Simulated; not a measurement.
# Ce4Pt4Pb2, PBE: a self-consistent calculation at fixed positions

Program: an electronic-structure code (development build), plane waves with its own PAW datasets. The cell is a known structure type with other elements put in, then strained and with its atoms displaced. It was generated, and needn't be a real material.

## Input

Lengths are in Å, energies in eV and positions fractional. Keys for the starting density, mixing and convergence are left out.

```yaml
crystal:
  lattice:
    - [7.846813, 0.028742, 0.00477]
    - [0.028742, 7.830159, 0.055272]
    - [0.002332, 0.027015, 3.830898]
  atoms:
    - { symbol: Ce, position: [0.146605, 0.684036, 0.462434] }
    - { symbol: Ce, position: [0.30971, 0.162203, 0.548969] }
    - { symbol: Ce, position: [0.800235, 0.341697, 0.534886] }
    - { symbol: Ce, position: [0.675295, 0.809278, 0.51464] }
    - { symbol: Pt, position: [0.387517, 0.879651, 0.011381] }
    - { symbol: Pt, position: [0.122812, 0.380162, 0.974326] }
    - { symbol: Pt, position: [0.614917, 0.124452, 0.972899] }
    - { symbol: Pt, position: [0.88283, 0.624232, 0.98656] }
    - { symbol: Pb, position: [0.985702, 0.003101, 0.997977] }
    - { symbol: Pb, position: [0.517523, 0.500631, 0.004665] }
kpoints:
  mp_grid: { grid: [3, 3, 5], shift: [0.0, 0.5, 0.5] }
magnetization:
  spin_polarized: false
scf:
  occupations: { method: fermi_dirac }
  lower_state_search: "off"
hamiltonian:
  pseudopotentials: { kind: paw }
  xc: pbe
basis:
  ecutwfc: 420
```

## Result

- Free energy: -100216.1968 eV per cell, -10021.6197 eV per atom (its zero depends on the PAW datasets)
- Energy extrapolated to zero smearing: -100215.8417 eV per cell
- Valence electrons: 148
- k-points at the start of the run: 23
- Spin: not polarised

Electrons near each atom are the smooth valence density's integral over a sphere (radii in Å: Ce 1.40, Pt 1.40, Pb 1.40). The spheres may overlap, only waves up to 11 Å⁻¹ are summed, and the values aren't ionic charges.

| Atom | Electrons |
|---|---|
| Ce 1 | 9.41 |
| Ce 2 | 9.41 |
| Ce 3 | 9.43 |
| Ce 4 | 9.42 |
| Pt 5 | 17.07 |
| Pt 6 | 17.04 |
| Pt 7 | 17.08 |
| Pt 8 | 17.20 |
| Pb 9 | 12.11 |
| Pb 10 | 12.13 |

Long-wave Fourier components of the smooth valence density, as its integral over the cell times exp(-iG·r), in electrons:

| h k l | d, Å | Re | Im |
|---|---|---|---|
| 1 0 0 | 7.847 | 0.12 | 3.45 |
| 0 1 0 | 7.829 | -0.66 | 1.42 |
| 1 1 0 | 5.563 | -18.5 | -1.01 |
| 1 -1 0 | 5.522 | -15.6 | -4.89 |
| 2 0 0 | 3.923 | 8.10 | -3.85 |
| 0 2 0 | 3.915 | 5.76 | -0.71 |
| 0 0 1 | 3.831 | 45.7 | 6.88 |
| 2 1 0 | 3.518 | -17.3 | 8.38 |
| 1 2 0 | 3.513 | 16.3 | -1.19 |
| 2 -1 0 | 3.497 | 19.7 | 1.01 |
| 1 -2 0 | 3.493 | -16.6 | 1.83 |
| 0 1 1 | 3.460 | 6.32 | -1.04 |
| 1 0 1 | 3.444 | -3.49 | 0.93 |
| 1 0 -1 | 3.441 | 1.22 | 0.23 |

This state isn't known to be the ground state.
